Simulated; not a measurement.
# Si2S2Zr2, r2SCAN: a self-consistent calculation at fixed positions

Program: an electronic-structure code (development build), plane waves with its own PAW datasets. The cell is disordered. It was generated, and needn't be a real material.

## Input

Lengths are in Å, energies in eV and positions fractional. Keys for the starting density, mixing and convergence are left out.

```yaml
crystal:
  lattice:
    - [4.625574, -0.30324, -0.037242]
    - [-0.339888, 5.132191, -0.377868]
    - [0.690435, 0.401877, 4.878719]
  atoms:
    - { symbol: Si, position: [0.474112, 0.107026, 0.649525] }
    - { symbol: Si, position: [0.066435, 0.167391, 0.391369] }
    - { symbol: S, position: [0.739767, 0.492808, 0.433586] }
    - { symbol: S, position: [0.85335, 0.859005, 0.730044] }
    - { symbol: Zr, position: [0.414301, 0.799467, 0.167592] }
    - { symbol: Zr, position: [0.957683, 0.375853, 0.906125] }
kpoints:
  mp_grid: { grid: [4, 4, 4], shift: [0.5, 0.5, 0.5] }
magnetization:
  spin_polarized: false
scf:
  occupations: { method: fermi_dirac }
  lower_state_search: "off"
hamiltonian:
  pseudopotentials: { kind: paw }
  xc: r2scan
basis:
  ecutwfc: 500
```

## Result

- Free energy: -11479.6296 eV per cell, -1913.2716 eV per atom (its zero depends on the PAW datasets)
- Energy extrapolated to zero smearing: -11479.5531 eV per cell
- Valence electrons: 44
- k-points at the start of the run: 32
- Spin: not polarised

Electrons near each atom are the smooth valence density's integral over a sphere (radii in Å: Si 1.40, S 1.32, Zr 1.40). The spheres may overlap, only waves up to 11 Å⁻¹ are summed, and the values aren't ionic charges.

| Atom | Electrons |
|---|---|
| Si 1 | 3.46 |
| Si 2 | 3.55 |
| S 3 | 5.52 |
| S 4 | 5.53 |
| Zr 5 | 9.87 |
| Zr 6 | 10.01 |

Long-wave Fourier components of the smooth valence density, as the integral over the cell of the density times exp(-iG·r), in electrons:

| h k l | d, Å | Re | Im |
|---|---|---|---|
| 0 1 0 | 5.113 | -1.98 | 1.58 |
| 0 0 1 | 4.904 | 3.85 | 0.25 |
| 1 0 0 | 4.559 | 3.00 | 3.95 |
| 1 -1 0 | 3.649 | -7.85 | 4.73 |
| 1 0 1 | 3.573 | -3.16 | 5.94 |
| 0 1 1 | 3.568 | 4.12 | -0.03 |
| 0 1 -1 | 3.511 | -7.42 | 1.33 |
| 1 1 0 | 3.200 | -3.19 | -12.4 |
| 1 0 -1 | 3.145 | 7.12 | -10.6 |
| 1 -1 1 | 3.063 | -5.56 | 9.34 |
| 1 1 1 | 2.811 | -7.32 | -7.90 |
| 1 -1 -1 | 2.808 | -7.83 | 3.84 |
| 1 1 -1 | 2.566 | 3.67 | -0.62 |
| 0 2 0 | 2.556 | -2.44 | 8.58 |

This state isn't known to be the ground state.
